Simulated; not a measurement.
# Li6Sm2In4, PBE: a self-consistent calculation at fixed positions

Program: an electronic-structure code (development build), plane waves with its own PAW datasets. The cell is a known structure type with other elements put in, at an estimated volume. It was generated, and needn't be a real material.

## Input

Lengths are in Å, energies in eV and positions fractional. Keys for the starting density, mixing and convergence are left out.

```yaml
crystal:
  lattice:
    - [0.0, 7.7692069, 0.0]
    - [4.48555728, 0.0, 0.0]
    - [0.0, 0.0, 7.1684555]
  atoms:
    - { symbol: Li, position: [0.33335, 0.99995, 0.647], spin: 0.0 }
    - { symbol: Li, position: [0.83335, 0.49995, 0.647], spin: 0.0 }
    - { symbol: Li, position: [0.16665, 0.50005, 0.353], spin: 0.0 }
    - { symbol: Li, position: [0.66665, 5.0e-05, 0.353], spin: 0.0 }
    - { symbol: Li, position: [0.0, 0.0, 0.5], spin: 0.0 }
    - { symbol: Li, position: [0.5, 0.5, 0.5], spin: 0.0 }
    - { symbol: Sm, position: [0.0, 0.0, 0.0], spin: 5.0 }
    - { symbol: Sm, position: [0.5, 0.5, 0.0], spin: -5.0 }
    - { symbol: In, position: [0.33335, 0.99995, 0.25328], spin: 0.0 }
    - { symbol: In, position: [0.83335, 0.49995, 0.25328], spin: 0.0 }
    - { symbol: In, position: [0.16665, 0.50005, 0.74672], spin: 0.0 }
    - { symbol: In, position: [0.66665, 5.0e-05, 0.74672], spin: 0.0 }
kpoints:
  mp_grid: { grid: [3, 4, 3], shift: [0.0, 0.0, 0.0] }
magnetization:
  spin_polarized: true
scf:
  occupations: { method: gaussian, width: 0.1922 }
hamiltonian:
  pseudopotentials: { kind: paw }
  xc: pbe
basis:
  ecutwfc: 420
```

## Result

- Free energy: -40110.8908 eV per cell, -3342.5742 eV per atom (its zero depends on the PAW datasets)
- Energy extrapolated to zero smearing: -40110.6942 eV per cell
- Valence electrons: 102
- k-points at the start of the run: 19
- Spin: collinear
- Total spin moment of the cell: about 0.0 μB

Electrons near each atom are the smooth valence density's integral over a sphere (radii in Å: Li 1.40, Sm 1.40, In 1.40). The spheres may overlap, only waves up to 11 Å⁻¹ are summed, and the values aren't ionic charges. The spin moments are the program's own, from other spheres that don't overlap.

| Atom | Electrons | Spin moment, μB |
|---|---|---|
| Li 1 | 2.85 | 0.01 |
| Li 2 | 2.85 | -0.01 |
| Li 3 | 2.85 | -0.01 |
| Li 4 | 2.85 | 0.01 |
| Li 5 | 2.68 | 0.00 |
| Li 6 | 2.68 | 0.00 |
| Sm 7 | 13.74 | 5.66 |
| Sm 8 | 13.74 | -5.66 |
| In 9 | 11.57 | -0.01 |
| In 10 | 11.57 | 0.01 |
| In 11 | 11.57 | 0.01 |
| In 12 | 11.57 | -0.01 |

Long-wave Fourier components of the smooth valence density, as its integral over the cell times exp(-iG·r), in electrons:

| h k l | d, Å | Re | Im |
|---|---|---|---|
| 0 0 1 | 7.168 | 15.3 | 0.00 |
| 1 1 0 | 3.885 | 3.09 | 0.00 |
| 1 -1 0 | 3.885 | 3.06 | 0.00 |
| 2 0 0 | 3.885 | 3.06 | 0.00 |
| 0 0 2 | 3.584 | -12.7 | 0.00 |
| 1 1 1 | 3.415 | -5.30 | 0.00 |
| 1 1 -1 | 3.415 | 41.7 | 0.00 |
| 1 -1 1 | 3.415 | -5.29 | 0.00 |
| 1 -1 -1 | 3.415 | 41.7 | 0.00 |
| 2 0 1 | 3.415 | 41.7 | 0.00 |
| 2 0 -1 | 3.415 | -5.31 | 0.00 |
| 1 1 2 | 2.634 | 28.0 | 0.00 |
| 1 1 -2 | 2.634 | 37.6 | 0.00 |
| 1 -1 2 | 2.634 | 28.0 | 0.00 |

This state isn't known to be the ground state. An open f shell has many self-consistent states, and a run often ends in a higher one.
